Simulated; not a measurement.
# Mg5Br10N8C4Pb4, r2SCAN: a self-consistent calculation at fixed positions

Program: an electronic-structure code (development build), plane waves with its own PAW datasets. The cell is a stack of two films. It was generated, and needn't be a real material.

## Input

Lengths are in Å, energies in eV and positions fractional. Keys for the starting density, mixing and convergence are left out.

```yaml
crystal:
  lattice:
    - [6.400484, 0.028694, 0.097929]
    - [-0.50893, -3.854676, -0.037104]
    - [0.416259, 0.214589, 27.679623]
  atoms:
    - { symbol: Mg, position: [0.261632, 0.279366, 0.056926] }
    - { symbol: Mg, position: [0.491112, 0.874673, 0.177872] }
    - { symbol: Mg, position: [0.706838, 0.494202, 0.294876] }
    - { symbol: Mg, position: [0.923472, 0.089103, 0.412267] }
    - { symbol: Mg, position: [0.130141, 0.708392, 0.532897] }
    - { symbol: Br, position: [0.996486, 0.646976, 0.047972] }
    - { symbol: Br, position: [0.210008, 0.253345, 0.168749] }
    - { symbol: Br, position: [0.417518, 0.866787, 0.288826] }
    - { symbol: Br, position: [0.641557, 0.439445, 0.403865] }
    - { symbol: Br, position: [0.8744, 0.073872, 0.523522] }
    - { symbol: Br, position: [0.53582, 0.911523, 0.069008] }
    - { symbol: Br, position: [0.75748, 0.516159, 0.190026] }
    - { symbol: Br, position: [0.973219, 0.141451, 0.304744] }
    - { symbol: Br, position: [0.194485, 0.713971, 0.424132] }
    - { symbol: Br, position: [0.40603, 0.340399, 0.539521] }
    - { symbol: "N", position: [0.010962, 0.682373, 0.667478] }
    - { symbol: "N", position: [0.153795, 0.182085, 0.937894] }
    - { symbol: "N", position: [0.658405, 0.174307, 0.856312] }
    - { symbol: "N", position: [0.504318, 0.670118, 0.747901] }
    - { symbol: C, position: [0.202464, 0.665304, 0.650761] }
    - { symbol: C, position: [0.973838, 0.163279, 0.950255] }
    - { symbol: C, position: [0.478462, 0.178835, 0.840693] }
    - { symbol: C, position: [0.696609, 0.640414, 0.762781] }
    - { symbol: Pb, position: [0.702038, 0.202678, 0.661926] }
    - { symbol: Pb, position: [0.474305, 0.702908, 0.940469] }
    - { symbol: Pb, position: [0.974858, 0.687041, 0.853009] }
    - { symbol: Pb, position: [0.193754, 0.192152, 0.752105] }
    - { symbol: "N", position: [0.405409, 0.656132, 0.633468] }
    - { symbol: "N", position: [0.753958, 0.146102, 0.970262] }
    - { symbol: "N", position: [0.246277, 0.150882, 0.828708] }
    - { symbol: "N", position: [0.899404, 0.663836, 0.77773] }
kpoints:
  mp_grid: { grid: [3, 5, 1], shift: [0.5, 0.5, 0.5] }
magnetization:
  spin_polarized: false
scf:
  occupations: { method: fermi_dirac }
  lower_state_search: "off"
hamiltonian:
  pseudopotentials: { kind: paw }
  xc: r2scan
basis:
  ecutwfc: 500
```

## Result

- Free energy: -89341.5912 eV per cell, -2881.9868 eV per atom (its zero depends on the PAW datasets)
- Energy extrapolated to zero smearing: -89341.5870 eV per cell
- Valence electrons: 232
- k-points at the start of the run: 8
- Spin: not polarised

Electrons near each atom are the smooth valence density's integral over a sphere (radii in Å: Mg 1.40, Br 1.40, N 1.02, C 1.06, Pb 1.40). The spheres may overlap, only waves up to 11 Å⁻¹ are summed, and the values aren't ionic charges.

| Atom | Electrons |
|---|---|
| Mg 1 | 8.93 |
| Mg 2 | 8.90 |
| Mg 3 | 8.92 |
| Mg 4 | 8.90 |
| Mg 5 | 8.98 |
| Br 6 | 6.16 |
| Br 7 | 6.15 |
| Br 8 | 6.15 |
| Br 9 | 6.16 |
| Br 10 | 6.19 |
| Br 11 | 6.15 |
| Br 12 | 6.18 |
| Br 13 | 6.19 |
| Br 14 | 6.17 |
| Br 15 | 6.16 |
| N 16 | 5.08 |
| N 17 | 5.33 |
| N 18 | 5.16 |
| N 19 | 5.00 |
| C 20 | 4.54 |
| C 21 | 4.70 |
| C 22 | 4.43 |
| C 23 | 4.48 |
| Pb 24 | 11.69 |
| Pb 25 | 11.74 |
| Pb 26 | 11.94 |
| Pb 27 | 11.91 |
| N 28 | 4.90 |
| N 29 | 4.75 |
| N 30 | 4.90 |
| N 31 | 5.11 |

Long-wave Fourier components of the smooth valence density, as its integral over the cell times exp(-iG·r), in electrons:

| h k l | d, Å | Re | Im |
|---|---|---|---|
| 0 0 1 | 27.668 | 10.1 | 22.3 |
| 0 0 2 | 13.834 | -9.69 | 10.4 |
| 0 0 3 | 9.223 | -0.72 | -1.68 |
| 0 0 4 | 6.917 | 2.58 | 2.80 |
| 1 0 0 | 6.340 | 2.95 | -3.48 |
| 1 0 1 | 6.218 | -3.81 | 3.01 |
| 1 0 -1 | 6.142 | -21.7 | -17.2 |
| 1 0 2 | 5.826 | -4.37 | 2.89 |
| 1 0 -2 | 5.703 | 20.8 | -28.2 |
| 0 0 5 | 5.534 | -1.36 | -0.77 |
| 1 0 3 | 5.294 | -15.3 | 0.80 |
| 1 0 -3 | 5.157 | 2.53 | 26.0 |
| 1 0 4 | 4.740 | -8.02 | -18.5 |
| 0 0 6 | 4.611 | 5.40 | -2.44 |

This state isn't known to be the ground state.
